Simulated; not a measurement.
# Co, r2SCAN with spin-orbit coupling: a self-consistent calculation at fixed positions

Program: an electronic-structure code (development build), plane waves with its own PAW datasets. The cell is a known structure type with other elements put in, at an estimated volume. It was generated, and needn't be a real material.

## Input

Lengths are in Å, energies in eV and positions fractional. Keys for the starting density, mixing and convergence are left out.

```yaml
crystal:
  lattice:
    - [0.0, 1.803423, 1.803423]
    - [1.803423, 0.0, 1.803423]
    - [1.803423, 1.803423, 0.0]
  atoms:
    - { symbol: Co, position: [0.0, 0.0, 0.0], spin: 3, spin_axis: [0.0, 0.70711, 0.70711] }
kpoints:
  mp_grid: { grid: [8, 8, 8], shift: [0.0, 0.0, 0.0] }
magnetization:
  noncollinear: true
  spin_orbit: true
scf:
  occupations: { method: gaussian, width: 0.0672 }
hamiltonian:
  pseudopotentials: { kind: paw_fr }
  xc: r2scan
basis:
  ecutwfc: 500
```

## Result

- Free energy: -5130.1187 eV per cell, -5130.1187 eV per atom (its zero depends on the PAW datasets)
- Energy extrapolated to zero smearing: -5130.1173 eV per cell
- Valence electrons: 17
- k-points at the start of the run: 95
- Spin: spinor wavefunctions
- Total spin moment of the cell: about (0.0, 1.2, 1.2) μB

Electrons near each atom are the smooth valence density's integral over a sphere (radii in Å: Co 1.39). The spheres may overlap, only waves up to 11 Å⁻¹ are summed, and the values aren't ionic charges. The spin moments are the program's own, under a smooth weight round each atom that overlaps its neighbours', so an atom can show some of a neighbour's spin and they needn't add up to the total.

| Atom | Electrons | Spin moment (x, y, z), μB |
|---|---|---|
| Co 1 | 16.76 | 0.00, 1.25, 1.25 |

Long-wave Fourier components of the smooth valence density, as its integral over the cell times exp(-iG·r), in electrons:

| h k l | d, Å | Re | Im |
|---|---|---|---|
| 0 0 1 | 2.082 | 9.85 | 0.00 |
| 0 1 0 | 2.082 | 9.85 | 0.00 |
| 1 0 0 | 2.082 | 9.85 | 0.00 |
| 1 1 1 | 2.082 | 9.85 | 0.00 |
| 0 1 1 | 1.803 | 8.65 | 0.00 |
| 1 0 1 | 1.803 | 8.65 | 0.00 |
| 1 1 0 | 1.803 | 8.65 | 0.00 |
| 0 1 -1 | 1.275 | 5.66 | 0.00 |
| 1 0 -1 | 1.275 | 5.66 | 0.00 |
| 1 1 2 | 1.275 | 5.66 | 0.00 |
| 1 2 1 | 1.275 | 5.66 | 0.00 |
| 1 -1 0 | 1.275 | 5.66 | 0.00 |
| 2 1 1 | 1.275 | 5.66 | 0.00 |
| 0 1 2 | 1.087 | 4.19 | 0.00 |

This state isn't known to be the ground state.
